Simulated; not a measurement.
# BSmRh3, a composed functional: a self-consistent calculation at fixed positions

Program: an electronic-structure code (development build), plane waves with its own PAW datasets. The cell is a known structure type with other elements put in, at an estimated volume. It was generated, and needn't be a real material.

## Input

Lengths are in Å, energies in eV and positions fractional. Keys for the starting density, mixing and convergence are left out.

```yaml
crystal:
  lattice:
    - [4.285629, 0.0, 0.0]
    - [0.0, 4.285629, 0.0]
    - [0.0, 0.0, 4.285629]
  atoms:
    - { symbol: B, position: [0.5, 0.5, 0.5] }
    - { symbol: Sm, position: [0.0, 0.0, 0.0] }
    - { symbol: Rh, position: [0.0, 0.5, 0.5] }
    - { symbol: Rh, position: [0.5, 0.0, 0.5] }
    - { symbol: Rh, position: [0.5, 0.5, 0.0] }
kpoints:
  mp_grid: { grid: [3, 3, 3], shift: [0, 0, 0] }
magnetization:
  spin_polarized: false
scf:
  occupations: { method: fermi_dirac, width: 0.0234 }
hamiltonian:
  pseudopotentials: { kind: paw }
  xc:
    exchange: pbe
    correlation: pbe
    exx: { coeff: 0.184, omega: 0.209 }
basis:
  ecutwfc: 420
```

## Result

The hybrid ran on the mesh above. Its free energy and density were then corrected to a 4×4×4 mesh, by adding the change that a PBE run showed between the two meshes.

- Free energy: -27612.2515 eV per cell, -5522.4503 eV per atom (its zero depends on the PAW datasets)
- Valence electrons: 70
- Spin: not polarised

Electrons near each atom are the smooth valence density's integral over a sphere (radii in Å: B 1.15, Sm 1.40, Rh 1.40). The spheres may overlap, only waves up to 11 Å⁻¹ are summed, and the values aren't ionic charges.

| Atom | Electrons |
|---|---|
| B 1 | 3.18 |
| Sm 2 | 13.70 |
| Rh 3 | 16.36 |
| Rh 4 | 16.35 |
| Rh 5 | 16.35 |

Long-wave Fourier components of the smooth valence density, as its integral over the cell times exp(-iG·r), in electrons:

| h k l | d, Å | Re | Im |
|---|---|---|---|
| 0 0 1 | 4.286 | -4.04 | 0.00 |
| 0 1 0 | 4.286 | -4.04 | 0.00 |
| 1 0 0 | 4.286 | -4.03 | 0.00 |
| 0 1 1 | 3.030 | -0.78 | 0.00 |
| 0 1 -1 | 3.030 | -0.78 | 0.00 |
| 1 0 1 | 3.030 | -0.79 | 0.00 |
| 1 0 -1 | 3.030 | -0.79 | 0.00 |
| 1 1 0 | 3.030 | -0.79 | 0.00 |
| 1 -1 0 | 3.030 | -0.79 | 0.00 |
| 1 1 1 | 2.474 | 32.5 | 0.00 |
| 1 1 -1 | 2.474 | 32.5 | 0.00 |
| 1 -1 1 | 2.474 | 32.5 | 0.00 |
| 1 -1 -1 | 2.474 | 32.5 | 0.00 |
| 0 0 2 | 2.143 | 28.3 | 0.00 |

This state isn't known to be the ground state.
